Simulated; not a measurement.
# In3La, PBE: a self-consistent calculation at fixed positions

Program: an electronic-structure code (development build), plane waves with its own PAW datasets. The cell is a known structure type with other elements put in, then strained and with its atoms displaced. It was generated, and needn't be a real material.

## Input

Lengths are in Å, energies in eV and positions fractional. Keys for the starting density, mixing and convergence are left out.

```yaml
crystal:
  lattice:
    - [4.746086, 0.00314, -0.010074]
    - [0.00314, 4.749886, -0.011535]
    - [-0.010074, -0.011535, 4.785907]
  atoms:
    - { symbol: In, position: [0.972666, 0.53422, 0.490275] }
    - { symbol: In, position: [0.502597, 0.004826, 0.495179] }
    - { symbol: In, position: [0.511009, 0.542449, 0.974612] }
    - { symbol: La, position: [0.046766, 0.988303, 0.978405] }
kpoints:
  mp_grid: { grid: [4, 4, 4], shift: [0.5, 0.5, 0.0] }
magnetization:
  spin_polarized: false
scf:
  occupations: { method: fermi_dirac }
  lower_state_search: "off"
hamiltonian:
  pseudopotentials: { kind: paw }
  xc: pbe
basis:
  ecutwfc: 420
```

## Result

- Free energy: -23045.2513 eV per cell, -5761.3128 eV per atom (its zero depends on the PAW datasets)
- Energy extrapolated to zero smearing: -23045.2199 eV per cell
- Valence electrons: 50
- k-points at the start of the run: 32
- Spin: not polarised

Electrons near each atom are the smooth valence density's integral over a sphere (radii in Å: In 1.40, La 1.40). The spheres may overlap, only waves up to 11 Å⁻¹ are summed, and the values aren't ionic charges.

| Atom | Electrons |
|---|---|
| In 1 | 11.45 |
| In 2 | 11.46 |
| In 3 | 11.47 |
| La 4 | 8.29 |

Long-wave Fourier components of the smooth valence density, as its integral over the cell times exp(-iG·r), in electrons:

| h k l | d, Å | Re | Im |
|---|---|---|---|
| 0 0 1 | 4.786 | -3.27 | 1.65 |
| 0 1 0 | 4.750 | -2.56 | 5.08 |
| 1 0 0 | 4.746 | -3.55 | 0.54 |
| 0 1 -1 | 3.380 | -3.15 | 1.40 |
| 1 0 -1 | 3.377 | -3.76 | -1.41 |
| 0 1 1 | 3.363 | -3.76 | 0.63 |
| 1 0 1 | 3.363 | -3.39 | -3.29 |
| 1 1 0 | 3.360 | -4.14 | -3.00 |
| 1 -1 0 | 3.355 | -3.47 | -3.33 |
| 1 1 -1 | 2.758 | 23.1 | -5.73 |
| 1 -1 1 | 2.748 | 22.9 | 4.99 |
| 1 -1 -1 | 2.747 | 23.3 | 0.80 |
| 1 1 1 | 2.741 | 23.9 | -1.49 |
| 0 0 2 | 2.393 | 19.9 | 3.63 |

This state isn't known to be the ground state.
